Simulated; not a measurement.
# Li3V2O4, PBE: a self-consistent calculation at fixed positions

Program: an electronic-structure code (development build), plane waves with its own PAW datasets. The cell is a known structure type with other elements put in, at an estimated volume. It was generated, and needn't be a real material.

## Input

Lengths are in Å, energies in eV and positions fractional. Keys for the starting density, mixing and convergence are left out.

```yaml
crystal:
  lattice:
    - [0.0, 2.81481419, 0.0]
    - [5.03890176, -1.40740709, 0.0]
    - [-1.46132197, 1.40740709, -6.42765518]
  atoms:
    - { symbol: Li, position: [0.0, 0.5, 0.5] }
    - { symbol: Li, position: [0.362, 0.592, 0.868] }
    - { symbol: Li, position: [0.638, 0.408, 0.132] }
    - { symbol: V, position: [0.1609, 0.0489, 0.7271] }
    - { symbol: V, position: [0.8391, 0.9511, 0.2729] }
    - { symbol: O, position: [0.5671, 0.79, 0.6558] }
    - { symbol: O, position: [0.4329, 0.21, 0.3442] }
    - { symbol: O, position: [0.2564, 0.6917, 0.1789] }
    - { symbol: O, position: [0.7436, 0.3083, 0.8211] }
kpoints:
  mp_grid: { grid: [7, 4, 3], shift: [0.5, 0.0, 0.0] }
magnetization:
  spin_polarized: false
scf:
  occupations: { method: fermi_dirac }
hamiltonian:
  pseudopotentials: { kind: paw }
  xc: pbe
basis:
  ecutwfc: 420
```

## Result

- Free energy: -8715.3341 eV per cell, -968.3705 eV per atom (its zero depends on the PAW datasets)
- Energy extrapolated to zero smearing: -8715.2179 eV per cell
- Valence electrons: 59
- k-points at the start of the run: 43
- Spin: not polarised

Electrons near each atom are the smooth valence density's integral over a sphere (radii in Å: Li 1.40, V 1.40, O 0.95). The spheres may overlap, only waves up to 11 Å⁻¹ are summed, and the values aren't ionic charges.

| Atom | Electrons |
|---|---|
| Li 1 | 3.08 |
| Li 2 | 3.79 |
| Li 3 | 3.79 |
| V 4 | 13.02 |
| V 5 | 13.02 |
| O 6 | 5.75 |
| O 7 | 5.75 |
| O 8 | 5.75 |
| O 9 | 5.75 |

Long-wave Fourier components of the smooth valence density, as its integral over the cell times exp(-iG·r), in electrons:

| h k l | d, Å | Re | Im |
|---|---|---|---|
| 0 0 1 | 6.428 | -3.75 | 0.00 |
| 0 1 0 | 4.913 | 12.8 | 0.00 |
| 0 1 -1 | 4.403 | -10.9 | 0.00 |
| 0 1 1 | 3.543 | -1.46 | 0.00 |
| 0 0 2 | 3.214 | -24.3 | 0.00 |
| 0 1 -2 | 3.013 | -26.7 | 0.00 |
| 1 0 0 | 2.681 | -0.30 | 0.00 |
| 1 -1 1 | 2.681 | -0.30 | 0.00 |
| 1 0 1 | 2.616 | 4.08 | 0.00 |
| 1 -1 0 | 2.616 | 4.08 | 0.00 |
| 0 2 -1 | 2.486 | -3.66 | 0.00 |
| 0 2 0 | 2.457 | 2.14 | 0.00 |
| 0 1 2 | 2.452 | -3.74 | 0.00 |
| 1 0 -1 | 2.354 | -4.62 | 0.00 |

This state isn't known to be the ground state.
